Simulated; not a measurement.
# Pt4In2Sr4, a composed functional: a self-consistent calculation at fixed positions

Program: an electronic-structure code (development build), plane waves with its own PAW datasets. The cell is strained, with displaced atoms. It was generated, and needn't be a real material.

## Input

Lengths are in Å, energies in eV and positions fractional. Keys for the starting density, mixing and convergence are left out.

```yaml
crystal:
  lattice:
    - [5.133327, 2.997037, 0.006598]
    - [5.142398, -3.012586, -0.008698]
    - [1.894837, -0.02351, -8.074848]
  atoms:
    - { symbol: Pt, position: [0.267803, 0.99962, 0.994771] }
    - { symbol: Pt, position: [0.991297, 0.734272, 0.503664] }
    - { symbol: Pt, position: [0.728443, 0.001485, 0.995684] }
    - { symbol: Pt, position: [0.999, 0.27822, 0.498411] }
    - { symbol: In, position: [0.132145, 0.871807, 0.750169] }
    - { symbol: In, position: [0.877943, 0.133889, 0.244582] }
    - { symbol: Sr, position: [0.498016, 0.209239, 0.642774] }
    - { symbol: Sr, position: [0.793245, 0.511625, 0.848801] }
    - { symbol: Sr, position: [0.500375, 0.784213, 0.351256] }
    - { symbol: Sr, position: [0.196848, 0.4936, 0.144597] }
kpoints:
  mp_grid: { grid: [2, 2, 2], shift: [0, 0, 0] }
magnetization:
  spin_polarized: false
scf:
  occupations: { method: fermi_dirac }
hamiltonian:
  pseudopotentials: { kind: paw }
  xc: { exchange: pbe, correlation: pbe, exx: { coeff: 0.166 } }
basis:
  ecutwfc: 420
```

## Result

The hybrid ran on the mesh above. Its free energy and density were then corrected to a 4×4×3 mesh, by adding the change that a PBE run showed between the two meshes.

- Free energy: -75481.6981 eV per cell, -7548.1698 eV per atom (its zero depends on the PAW datasets)
- Valence electrons: 138
- k-points at the start of the run: 8
- Spin: not polarised

Electrons near each atom are the smooth valence density's integral over a sphere (radii in Å: Pt 1.40, In 1.40, Sr 1.40). The spheres may overlap, only waves up to 11 Å⁻¹ are summed, and the values aren't ionic charges.

| Atom | Electrons |
|---|---|
| Pt 1 | 17.02 |
| Pt 2 | 17.01 |
| Pt 3 | 17.00 |
| Pt 4 | 17.01 |
| In 5 | 11.63 |
| In 6 | 11.60 |
| Sr 7 | 8.06 |
| Sr 8 | 8.07 |
| Sr 9 | 8.05 |
| Sr 10 | 8.06 |

Long-wave Fourier components of the smooth valence density, as its integral over the cell times exp(-iG·r), in electrons:

| h k l | d, Å | Re | Im |
|---|---|---|---|
| 0 0 1 | 8.074 | 0.23 | 1.25 |
| 0 1 0 | 5.155 | 29.4 | 0.11 |
| 1 0 0 | 5.147 | 31.0 | 0.49 |
| 1 1 0 | 5.002 | 3.92 | -1.18 |
| 1 1 1 | 4.768 | -0.41 | -0.33 |
| 0 1 1 | 4.608 | 17.8 | 0.93 |
| 1 0 1 | 4.582 | -17.4 | -1.28 |
| 1 0 -1 | 4.133 | -25.0 | -0.28 |
| 0 1 -1 | 4.123 | 27.6 | -1.30 |
| 0 0 2 | 4.037 | 28.7 | 0.38 |
| 1 1 -1 | 3.874 | 1.77 | 0.14 |
| 1 1 2 | 3.565 | -1.24 | 1.49 |
| 0 1 2 | 3.386 | 1.70 | 0.78 |
| 1 0 2 | 3.367 | 2.19 | -0.44 |

This state isn't known to be the ground state.
